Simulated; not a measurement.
# B, a composed functional: a self-consistent calculation at fixed positions

Program: an electronic-structure code (development build), plane waves with its own PAW datasets. The system is an isolated atom, molecule or cluster in a periodic box.

## Input

Lengths are in Å, energies in eV and positions fractional. Keys for the starting density, mixing and convergence are left out.

```yaml
crystal:
  lattice:
    - [10.469908, 0.0, 0.0]
    - [0.0, 8.365158, 0.0]
    - [0.0, 0.0, 10.338405]
  atoms:
    - { symbol: B, position: [0.550858, 0.756661, 0.475019] }
kpoints:
  mp_grid: { grid: [1, 1, 1], shift: [0.0, 0.0, 0.0] }
magnetization:
  spin_polarized: false
scf:
  occupations: { method: fermi_dirac }
  lower_state_search: "off"
hamiltonian:
  pseudopotentials: { kind: paw }
  xc: { exchange: { rpbe: 0.8, b88: 0.2 }, correlation: pbe }
basis:
  ecutwfc: 420
```

## Result

- Free energy: -150.8117 eV per cell, -150.8117 eV per atom (its zero depends on the PAW datasets)
- Energy extrapolated to zero smearing: -150.6766 eV per cell
- Valence electrons: 3
- k-points at the start of the run: 1
- Spin: not polarised

Electrons near each atom are the smooth valence density's integral over a sphere (radii in Å: B 1.15). The spheres may overlap, only waves up to 11 Å⁻¹ are summed, and the values aren't ionic charges.

| Atom | Electrons |
|---|---|
| B 1 | 1.88 |

Long-wave Fourier components of the smooth valence density, as its integral over the cell times exp(-iG·r), in electrons:

| h k l | d, Å | Re | Im |
|---|---|---|---|
| 1 0 0 | 10.470 | -2.61 | 0.86 |
| 0 0 1 | 10.338 | -2.71 | -0.43 |
| 0 1 0 | 8.365 | 0.11 | 2.62 |
| 1 0 1 | 7.356 | 2.48 | -0.41 |
| 1 0 -1 | 7.356 | 2.23 | -1.15 |
| 1 1 0 | 6.535 | -0.85 | -2.25 |
| 1 -1 0 | 6.535 | 0.66 | 2.31 |
| 0 1 1 | 6.503 | 0.28 | -2.38 |
| 0 1 -1 | 6.503 | -0.47 | -2.35 |
| 1 1 1 | 5.524 | 0.45 | 2.16 |
| 1 1 -1 | 5.524 | 1.09 | 1.92 |
| 1 -1 1 | 5.524 | -0.27 | -2.19 |
| 1 -1 -1 | 5.524 | -0.93 | -2.00 |
| 2 0 0 | 5.235 | 1.71 | -1.27 |

This state isn't known to be the ground state.
